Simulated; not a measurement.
# Bi4Cm4, PBE: a self-consistent calculation at fixed positions

Program: an electronic-structure code (development build), plane waves with its own PAW datasets. The cell is disordered. It was generated, and needn't be a real material.

## Input

Lengths are in Å, energies in eV and positions fractional. Keys for the starting density, mixing and convergence are left out.

```yaml
crystal:
  lattice:
    - [7.612336, -0.807813, 0.842769]
    - [0.049138, 5.753843, 1.505747]
    - [-0.759692, 0.343537, 6.058057]
  atoms:
    - { symbol: Bi, position: [0.975791, 0.144398, 0.988276] }
    - { symbol: Bi, position: [0.25537, 0.776191, 0.182782] }
    - { symbol: Bi, position: [0.447053, 0.320041, 0.2129] }
    - { symbol: Bi, position: [0.907069, 0.383285, 0.399213] }
    - { symbol: Cm, position: [0.821277, 0.666288, 0.865107] }
    - { symbol: Cm, position: [0.664254, 0.830978, 0.319685] }
    - { symbol: Cm, position: [0.185716, 0.981765, 0.608878] }
    - { symbol: Cm, position: [0.587206, 0.152642, 0.764046] }
kpoints:
  mp_grid: { grid: [3, 3, 3], shift: [0.0, 0.5, 0.5] }
magnetization:
  spin_polarized: false
scf:
  occupations: { method: fermi_dirac }
  lower_state_search: "off"
hamiltonian:
  pseudopotentials: { kind: paw }
  xc: pbe
basis:
  ecutwfc: 420
```

## Result

- Free energy: -114347.1870 eV per cell, -14293.3984 eV per atom (its zero depends on the PAW datasets)
- Energy extrapolated to zero smearing: -114345.9347 eV per cell
- Valence electrons: 132
- k-points at the start of the run: 14
- Spin: not polarised

Electrons near each atom are the smooth valence density's integral over a sphere (radii in Å: Bi 1.40, Cm 1.40). The spheres may overlap, only waves up to 11 Å⁻¹ are summed, and the values aren't ionic charges.

| Atom | Electrons |
|---|---|
| Bi 1 | 12.94 |
| Bi 2 | 12.87 |
| Bi 3 | 12.88 |
| Bi 4 | 12.88 |
| Cm 5 | 15.53 |
| Cm 6 | 15.51 |
| Cm 7 | 15.51 |
| Cm 8 | 15.51 |

Long-wave Fourier components of the smooth valence density, as its integral over the cell times exp(-iG·r), in electrons:

| h k l | d, Å | Re | Im |
|---|---|---|---|
| 1 0 0 | 7.685 | 2.64 | 13.6 |
| 0 0 1 | 5.825 | 3.71 | -7.98 |
| 0 1 0 | 5.655 | 18.0 | -1.71 |
| 0 1 1 | 4.862 | 4.79 | 13.9 |
| 1 -1 0 | 4.697 | -3.09 | -15.7 |
| 1 0 -1 | 4.643 | 10.6 | -3.90 |
| 1 0 1 | 4.642 | -5.49 | 13.1 |
| 1 1 0 | 4.425 | -3.45 | -9.01 |
| 1 -1 -1 | 4.212 | -12.8 | 3.78 |
| 1 1 1 | 4.012 | 3.85 | 8.32 |
| 2 0 0 | 3.842 | -4.67 | -1.52 |
| 0 1 -1 | 3.554 | -10.1 | -11.3 |
| 1 -1 1 | 3.275 | 25.8 | 1.88 |
| 2 -1 0 | 3.275 | -11.0 | 10.2 |

This state isn't known to be the ground state.
